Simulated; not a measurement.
# SeBi2O2, r2SCAN: a self-consistent calculation at fixed positions

Program: an electronic-structure code (development build), plane waves with its own PAW datasets. The cell is disordered. It was generated, and needn't be a real material.

## Input

Lengths are in Å, energies in eV and positions fractional. Keys for the starting density, mixing and convergence are left out.

```yaml
crystal:
  lattice:
    - [4.49671, 0.562064, 0.523047]
    - [0.315486, 4.832371, 0.325927]
    - [0.040914, -0.430282, 4.404966]
  atoms:
    - { symbol: Se, position: [0.701356, 0.368796, 0.725865] }
    - { symbol: Bi, position: [0.045692, 0.816787, 0.811507] }
    - { symbol: Bi, position: [0.386573, 0.187635, 0.244536] }
    - { symbol: O, position: [0.200141, 0.293787, 0.772397] }
    - { symbol: O, position: [0.559481, 0.749077, 0.472474] }
kpoints:
  mp_grid: { grid: [4, 4, 4], shift: [0.5, 0.5, 0.5] }
magnetization:
  spin_polarized: false
scf:
  occupations: { method: gaussian, width: 0.0145 }
  lower_state_search: "off"
hamiltonian:
  pseudopotentials: { kind: paw }
  xc: r2scan
basis:
  ecutwfc: 500
```

## Result

- Free energy: -31432.0357 eV per cell, -6286.4071 eV per atom (its zero depends on the PAW datasets)
- Energy extrapolated to zero smearing: -31432.0357 eV per cell
- Valence electrons: 58
- k-points at the start of the run: 32
- Spin: not polarised

Electrons near each atom are the smooth valence density's integral over a sphere (radii in Å: Se 1.40, Bi 1.40, O 0.95). The spheres may overlap, only waves up to 11 Å⁻¹ are summed, and the values aren't ionic charges.

| Atom | Electrons |
|---|---|
| Se 1 | 15.02 |
| Bi 2 | 12.62 |
| Bi 3 | 12.68 |
| O 4 | 5.62 |
| O 5 | 5.50 |

Long-wave Fourier components of the smooth valence density, as the integral over the cell of the density times exp(-iG·r), in electrons:

| h k l | d, Å | Re | Im |
|---|---|---|---|
| 0 1 0 | 4.755 | -1.76 | -9.71 |
| 1 0 0 | 4.443 | -5.13 | -0.54 |
| 0 0 1 | 4.393 | -2.05 | 16.4 |
| 1 1 0 | 3.626 | 2.00 | 1.34 |
| 1 0 1 | 3.328 | -1.58 | 7.92 |
| 0 1 -1 | 3.314 | 4.01 | 7.60 |
| 0 1 1 | 3.145 | 1.04 | -10.1 |
| 1 -1 0 | 2.965 | 3.45 | -17.8 |
| 1 0 -1 | 2.953 | 16.0 | -16.3 |
| 1 1 1 | 2.879 | 3.09 | 23.4 |
| 1 1 -1 | 2.721 | -0.79 | -9.09 |
| 1 -1 1 | 2.596 | 6.77 | -7.96 |
| 0 2 0 | 2.377 | -15.7 | 11.2 |
| 1 -1 -1 | 2.339 | -5.88 | -1.42 |

This state isn't known to be the ground state.
